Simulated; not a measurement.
# I6Si2Na, a composed functional: a self-consistent calculation at fixed positions

Program: an electronic-structure code (development build), plane waves with its own PAW datasets. The cell is a crystal's, with a point defect. It was generated, and needn't be a real material.

## Input

Lengths are in Å, energies in eV and positions fractional. Keys for the starting density, mixing and convergence are left out.

```yaml
crystal:
  lattice:
    - [7.228141, 0.001809, 0.032319]
    - [-3.612504, 6.194889, -0.003039]
    - [-3.580155, 2.080014, 7.405209]
  atoms:
    - { symbol: I, position: [0.726604, 0.903087, 0.26867] }
    - { symbol: I, position: [0.059107, 0.636908, 0.211509] }
    - { symbol: I, position: [0.396535, 0.214715, 0.245072] }
    - { symbol: I, position: [0.195801, 0.061432, 0.760527] }
    - { symbol: I, position: [0.901644, 0.389361, 0.724368] }
    - { symbol: I, position: [0.593608, 0.780966, 0.738026] }
    - { symbol: Si, position: [0.07528, 0.949539, 0.171591] }
    - { symbol: Si, position: [0.014392, 0.074961, 0.862559] }
    - { symbol: Na, position: [0.82117, 0.146574, 0.470847] }
kpoints:
  mp_grid: { grid: [3, 3, 3], shift: [0.5, 0.0, 0.5] }
magnetization:
  spin_polarized: false
scf:
  occupations: { method: fermi_dirac, width: 0.071 }
  lower_state_search: "off"
hamiltonian:
  pseudopotentials: { kind: paw }
  xc: { exchange: slater, correlation: none }
basis:
  ecutwfc: 420
```

## Result

- Free energy: -45901.4700 eV per cell, -5100.1633 eV per atom (its zero depends on the PAW datasets)
- Energy extrapolated to zero smearing: -45901.4265 eV per cell
- Valence electrons: 119
- k-points at the start of the run: 14
- Spin: not polarised

Electrons near each atom are the smooth valence density's integral over a sphere (radii in Å: I 1.40, Si 1.40, Na 1.40). The spheres may overlap, only waves up to 11 Å⁻¹ are summed, and the values aren't ionic charges.

| Atom | Electrons |
|---|---|
| I 1 | 15.07 |
| I 2 | 15.34 |
| I 3 | 15.25 |
| I 4 | 15.51 |
| I 5 | 15.09 |
| I 6 | 15.05 |
| Si 7 | 4.32 |
| Si 8 | 4.54 |
| Na 9 | 8.50 |

Long-wave Fourier components of the smooth valence density, as its integral over the cell times exp(-iG·r), in electrons:

| h k l | d, Å | Re | Im |
|---|---|---|---|
| 0 0 1 | 7.417 | -4.83 | -1.68 |
| 1 0 0 | 6.028 | 13.2 | 9.08 |
| 1 -1 -1 | 6.001 | 17.1 | -14.5 |
| 0 1 0 | 5.962 | 20.9 | -1.97 |
| 1 -1 0 | 5.457 | 1.18 | 3.12 |
| 0 1 1 | 5.423 | 2.45 | 4.95 |
| 1 0 -1 | 5.423 | 3.74 | -17.8 |
| 1 0 1 | 4.174 | -0.35 | -8.77 |
| 1 -1 -2 | 4.141 | 0.84 | -0.71 |
| 0 1 -1 | 4.130 | -7.97 | 8.37 |
| 0 0 2 | 3.708 | -62.6 | -4.64 |
| 1 -1 1 | 3.633 | -4.99 | -9.46 |
| 0 1 2 | 3.622 | -1.70 | 2.81 |
| 2 -1 -1 | 3.614 | -20.0 | -9.54 |

This state isn't known to be the ground state.
